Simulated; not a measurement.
# F6BaPb, r2SCAN: a self-consistent calculation at fixed positions

Program: an electronic-structure code (development build), plane waves with its own PAW datasets. The cell is disordered. It was generated, and needn't be a real material.

## Input

Lengths are in Å, energies in eV and positions fractional. Keys for the starting density, mixing and convergence are left out.

```yaml
crystal:
  lattice:
    - [5.115356, -0.557351, -0.834614]
    - [-0.326292, 4.907516, 0.230673]
    - [-0.831156, 0.033006, 5.374491]
  atoms:
    - { symbol: F, position: [0.616199, 0.281083, 0.552362] }
    - { symbol: F, position: [0.302388, 0.482069, 0.924516] }
    - { symbol: F, position: [0.509741, 0.044847, 0.792653] }
    - { symbol: F, position: [0.011456, 0.566712, 0.691569] }
    - { symbol: F, position: [0.325247, 0.372267, 0.602908] }
    - { symbol: F, position: [0.348719, 0.952901, 0.210423] }
    - { symbol: Ba, position: [0.870655, 0.49152, 0.159961] }
    - { symbol: Pb, position: [0.999481, 0.044434, 0.743692] }
kpoints:
  mp_grid: { grid: [4, 4, 4], shift: [0.0, 0.5, 0.5] }
magnetization:
  spin_polarized: false
scf:
  occupations: { method: fermi_dirac }
  lower_state_search: "off"
hamiltonian:
  pseudopotentials: { kind: paw }
  xc: r2scan
basis:
  ecutwfc: 500
```

## Result

- Free energy: -22738.2199 eV per cell, -2842.2775 eV per atom (its zero depends on the PAW datasets)
- Energy extrapolated to zero smearing: -22738.1071 eV per cell
- Valence electrons: 66
- k-points at the start of the run: 32
- Spin: not polarised

Electrons near each atom are the smooth valence density's integral over a sphere (radii in Å: F 0.96, Ba 1.40, Pb 1.40). The spheres may overlap, only waves up to 11 Å⁻¹ are summed, and the values aren't ionic charges.

| Atom | Electrons |
|---|---|
| F 1 | 6.60 |
| F 2 | 6.66 |
| F 3 | 6.64 |
| F 4 | 6.71 |
| F 5 | 6.61 |
| F 6 | 6.62 |
| Ba 7 | 7.26 |
| Pb 8 | 11.77 |

Long-wave Fourier components of the smooth valence density, as the integral over the cell of the density times exp(-iG·r), in electrons:

| h k l | d, Å | Re | Im |
|---|---|---|---|
| 0 0 1 | 5.173 | -1.43 | 20.3 |
| 1 0 0 | 4.887 | 0.91 | -8.52 |
| 0 1 0 | 4.844 | -1.65 | -12.0 |
| 1 0 -1 | 4.254 | -1.27 | -9.56 |
| 1 -1 0 | 3.773 | -6.18 | -5.86 |
| 0 1 1 | 3.549 | 9.13 | 8.77 |
| 0 1 -1 | 3.522 | -6.45 | 5.79 |
| 1 -1 -1 | 3.470 | 5.07 | -2.39 |
| 1 1 0 | 3.183 | -3.14 | 8.18 |
| 1 0 1 | 3.112 | 2.69 | 1.24 |
| 1 1 -1 | 2.979 | 12.7 | -7.46 |
| 1 -1 1 | 2.750 | -7.03 | 11.6 |
| 1 0 -2 | 2.641 | -9.55 | 5.04 |
| 0 0 2 | 2.586 | -11.5 | -9.69 |

This state isn't known to be the ground state.
